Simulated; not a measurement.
# Si2LuRh2, a composed functional: a self-consistent calculation at fixed positions

Program: an electronic-structure code (development build), plane waves with its own PAW datasets. The cell is a known structure type with other elements put in, at an estimated volume. It was generated, and needn't be a real material.

## Input

Lengths are in Å, energies in eV and positions fractional. Keys for the starting density, mixing and convergence are left out.

```yaml
crystal:
  lattice:
    - [0.0, 4.030752, 0.0]
    - [4.030752, 0.0, 0.0]
    - [2.015376, 2.015376, -4.646004]
  atoms:
    - { symbol: Si, position: [0.375, 0.375, 0.25] }
    - { symbol: Si, position: [0.625, 0.625, 0.75] }
    - { symbol: Lu, position: [0.0, 0.0, 0.0] }
    - { symbol: Rh, position: [0.75, 0.25, 0.5] }
    - { symbol: Rh, position: [0.25, 0.75, 0.5] }
kpoints:
  mp_grid: { grid: [5, 5, 4], shift: [0.0, 0.0, 0.5] }
magnetization:
  spin_polarized: false
scf:
  occupations: { method: fermi_dirac }
  lower_state_search: "off"
hamiltonian:
  pseudopotentials: { kind: paw }
  xc: { exchange: pbe, correlation: lyp }
basis:
  ecutwfc: 420
```

## Result

- Free energy: -28798.6470 eV per cell, -5759.7294 eV per atom (its zero depends on the PAW datasets)
- Energy extrapolated to zero smearing: -28798.6078 eV per cell
- Valence electrons: 67
- k-points at the start of the run: 30
- Spin: not polarised

Electrons near each atom are the smooth valence density's integral over a sphere (radii in Å: Si 1.40, Lu 1.40, Rh 1.40). The spheres may overlap, only waves up to 11 Å⁻¹ are summed, and the values aren't ionic charges.

| Atom | Electrons |
|---|---|
| Si 1 | 4.23 |
| Si 2 | 4.23 |
| Lu 3 | 22.92 |
| Rh 4 | 16.81 |
| Rh 5 | 16.81 |

Long-wave Fourier components of the smooth valence density, as its integral over the cell times exp(-iG·r), in electrons:

| h k l | d, Å | Re | Im |
|---|---|---|---|
| 0 0 1 | 4.646 | -6.86 | 0.00 |
| 0 1 0 | 3.698 | 16.6 | 0.00 |
| 0 1 1 | 3.698 | 16.6 | 0.00 |
| 1 0 0 | 3.698 | 16.6 | 0.00 |
| 1 0 1 | 3.698 | 16.6 | 0.00 |
| 1 1 1 | 2.850 | -2.03 | 0.00 |
| 1 -1 0 | 2.850 | -2.03 | 0.00 |
| 0 1 2 | 2.456 | 15.8 | 0.00 |
| 0 1 -1 | 2.456 | 15.8 | 0.00 |
| 1 0 2 | 2.456 | 15.8 | 0.00 |
| 1 0 -1 | 2.456 | 15.8 | 0.00 |
| 1 1 0 | 2.429 | 32.3 | 0.00 |
| 1 1 2 | 2.429 | 32.3 | 0.00 |
| 1 -1 1 | 2.429 | 32.3 | 0.00 |

This state isn't known to be the ground state.
